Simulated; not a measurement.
# Tl2Ca4Cl2O6Co, r2SCAN: a self-consistent calculation at fixed positions

Program: an electronic-structure code (development build), plane waves with its own PAW datasets. The cell is a crystal's, with a point defect. It was generated, and needn't be a real material.

## Input

Lengths are in Å, energies in eV and positions fractional. Keys for the starting density, mixing and convergence are left out.

```yaml
crystal:
  lattice:
    - [4.049453, 0.019662, -0.007521]
    - [-2.007698, 3.496541, -0.01447]
    - [-0.036082, -0.100988, 18.639542]
  atoms:
    - { symbol: Tl, position: [0.702387, 0.280759, 0.752336] }
    - { symbol: Tl, position: [0.262379, 0.600753, 0.255652] }
    - { symbol: Ca, position: [0.334408, 0.672169, 0.595692] }
    - { symbol: Ca, position: [0.639591, 0.349023, 0.106416] }
    - { symbol: Ca, position: [0.36147, 0.646356, 0.886276] }
    - { symbol: Ca, position: [0.746511, 0.351928, 0.406082] }
    - { symbol: Cl, position: [0.98787, 0.953247, 0.505331] }
    - { symbol: Cl, position: [0.085832, 0.045204, 0.99946] }
    - { symbol: O, position: [0.652913, 0.269353, 0.640653] }
    - { symbol: O, position: [0.249552, 0.685763, 0.136468] }
    - { symbol: O, position: [0.724708, 0.350755, 0.870253] }
    - { symbol: O, position: [0.43729, 0.700994, 0.349986] }
    - { symbol: O, position: [0.389432, 0.721736, 0.750087] }
    - { symbol: O, position: [0.697453, 0.274487, 0.257386] }
    - { symbol: Co, position: [0.001751, 0.988556, 0.677505] }
kpoints:
  mp_grid: { grid: [5, 5, 1], shift: [0.0, 0.0, 0.0] }
magnetization:
  spin_polarized: false
scf:
  occupations: { method: fermi_dirac }
  lower_state_search: "off"
hamiltonian:
  pseudopotentials: { kind: paw }
  xc: r2scan
basis:
  ecutwfc: 500
```

## Result

- Free energy: -40921.0828 eV per cell, -2728.0722 eV per atom (its zero depends on the PAW datasets)
- Energy extrapolated to zero smearing: -40920.9929 eV per cell
- Valence electrons: 133
- k-points at the start of the run: 13
- Spin: not polarised

Electrons near each atom are the smooth valence density's integral over a sphere (radii in Å: Tl 1.40, Ca 1.40, Cl 1.28, O 0.95, Co 1.39). The spheres may overlap, only waves up to 11 Å⁻¹ are summed, and the values aren't ionic charges.

| Atom | Electrons |
|---|---|
| Tl 1 | 11.67 |
| Tl 2 | 11.72 |
| Ca 3 | 8.57 |
| Ca 4 | 8.43 |
| Ca 5 | 8.45 |
| Ca 6 | 8.35 |
| Cl 7 | 6.30 |
| Cl 8 | 6.25 |
| O 9 | 5.65 |
| O 10 | 5.61 |
| O 11 | 5.64 |
| O 12 | 5.73 |
| O 13 | 5.66 |
| O 14 | 5.64 |
| Co 15 | 16.41 |

Long-wave Fourier components of the smooth valence density, as its integral over the cell times exp(-iG·r), in electrons:

| h k l | d, Å | Re | Im |
|---|---|---|---|
| 0 0 1 | 18.639 | -8.25 | 15.4 |
| 0 0 2 | 9.319 | -26.8 | -11.7 |
| 0 0 3 | 6.213 | 13.8 | -1.62 |
| 0 0 4 | 4.660 | -8.12 | 9.47 |
| 0 0 5 | 3.728 | -15.5 | -8.84 |
| 1 0 0 | 3.521 | -6.48 | 2.17 |
| 0 1 0 | 3.506 | -9.17 | -1.29 |
| 1 -1 0 | 3.492 | -19.6 | 3.49 |
| 1 0 -1 | 3.466 | 0.80 | -11.8 |
| 1 0 1 | 3.455 | -12.7 | 3.40 |
| 0 1 -1 | 3.452 | -11.3 | -20.2 |
| 0 1 1 | 3.439 | -4.49 | 14.1 |
| 1 -1 1 | 3.434 | -1.50 | 7.63 |
| 1 -1 -1 | 3.431 | -6.56 | -14.0 |

This state isn't known to be the ground state.
